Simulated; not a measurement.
# Os6Si6Sm3, PBE: a self-consistent calculation at fixed positions

Program: an electronic-structure code (development build), plane waves with its own PAW datasets. The cell is a slab in vacuum. It was generated, and needn't be a real material.

## Input

Lengths are in Å, energies in eV and positions fractional. Keys for the starting density, mixing and convergence are left out.

```yaml
crystal:
  lattice:
    - [4.082232, 0.0, 0.0]
    - [-0.247935, 4.087501, 0.0]
    - [0.0, 0.0, 22.510271]
  atoms:
    - { symbol: Os, position: [0.135719, 0.756786, 0.189557] }
    - { symbol: Os, position: [0.558325, 0.321697, 0.408382] }
    - { symbol: Os, position: [0.013945, 0.897419, 0.624535] }
    - { symbol: Os, position: [0.632825, 0.251299, 0.188214] }
    - { symbol: Os, position: [0.056351, 0.809419, 0.406976] }
    - { symbol: Os, position: [0.501289, 0.401423, 0.623623] }
    - { symbol: Si, position: [0.659367, 0.730773, 0.135553] }
    - { symbol: Si, position: [0.08974, 0.307063, 0.352262] }
    - { symbol: Si, position: [0.52834, 0.872698, 0.572576] }
    - { symbol: Si, position: [0.687033, 0.715326, 0.027378] }
    - { symbol: Si, position: [0.113322, 0.281143, 0.244115] }
    - { symbol: Si, position: [0.545708, 0.850212, 0.462661] }
    - { symbol: Sm, position: [0.177358, 0.224048, 0.08055] }
    - { symbol: Sm, position: [0.58472, 0.776429, 0.301227] }
    - { symbol: Sm, position: [0.028962, 0.350421, 0.51422] }
kpoints:
  mp_grid: { grid: [5, 5, 1], shift: [0.5, 0.5, 0.0] }
magnetization:
  spin_polarized: false
scf:
  occupations: { method: fermi_dirac }
  lower_state_search: "off"
hamiltonian:
  pseudopotentials: { kind: paw }
  xc: pbe
basis:
  ecutwfc: 420
```

## Result

- Free energy: -96845.1313 eV per cell, -6456.3421 eV per atom (its zero depends on the PAW datasets)
- Energy extrapolated to zero smearing: -96843.9980 eV per cell
- Valence electrons: 168
- k-points at the start of the run: 13
- Spin: not polarised

Electrons near each atom are the smooth valence density's integral over a sphere (radii in Å: Os 1.40, Si 1.40, Sm 1.40). The spheres may overlap, only waves up to 11 Å⁻¹ are summed, and the values aren't ionic charges.

| Atom | Electrons |
|---|---|
| Os 1 | 15.21 |
| Os 2 | 15.23 |
| Os 3 | 14.78 |
| Os 4 | 15.21 |
| Os 5 | 15.19 |
| Os 6 | 14.80 |
| Si 7 | 4.28 |
| Si 8 | 4.20 |
| Si 9 | 4.30 |
| Si 10 | 3.05 |
| Si 11 | 4.18 |
| Si 12 | 4.20 |
| Sm 13 | 13.71 |
| Sm 14 | 13.78 |
| Sm 15 | 13.77 |

Long-wave Fourier components of the smooth valence density, as the integral over the cell of the density times exp(-iG·r), in electrons:

| h k l | d, Å | Re | Im |
|---|---|---|---|
| 0 0 1 | 22.510 | -47.1 | -55.5 |
| 0 0 2 | 11.255 | 5.13 | -33.1 |
| 0 0 3 | 7.503 | -3.17 | 1.49 |
| 0 0 4 | 5.628 | -33.5 | 14.7 |
| 0 0 5 | 4.502 | 34.7 | -15.3 |
| 0 1 0 | 4.088 | -2.75 | -5.12 |
| 1 0 0 | 4.075 | 3.51 | -5.10 |
| 0 1 1 | 4.022 | 9.97 | -4.74 |
| 0 1 -1 | 4.022 | 1.81 | -1.41 |
| 1 0 1 | 4.010 | -1.77 | 0.14 |
| 1 0 -1 | 4.010 | -3.01 | -10.5 |
| 0 1 2 | 3.842 | -18.1 | -17.5 |
| 0 1 -2 | 3.842 | 7.20 | -15.9 |
| 1 0 2 | 3.831 | 5.19 | -15.1 |

This state isn't known to be the ground state. Spin polarisation was switched off, and a magnetic state may lie much lower.
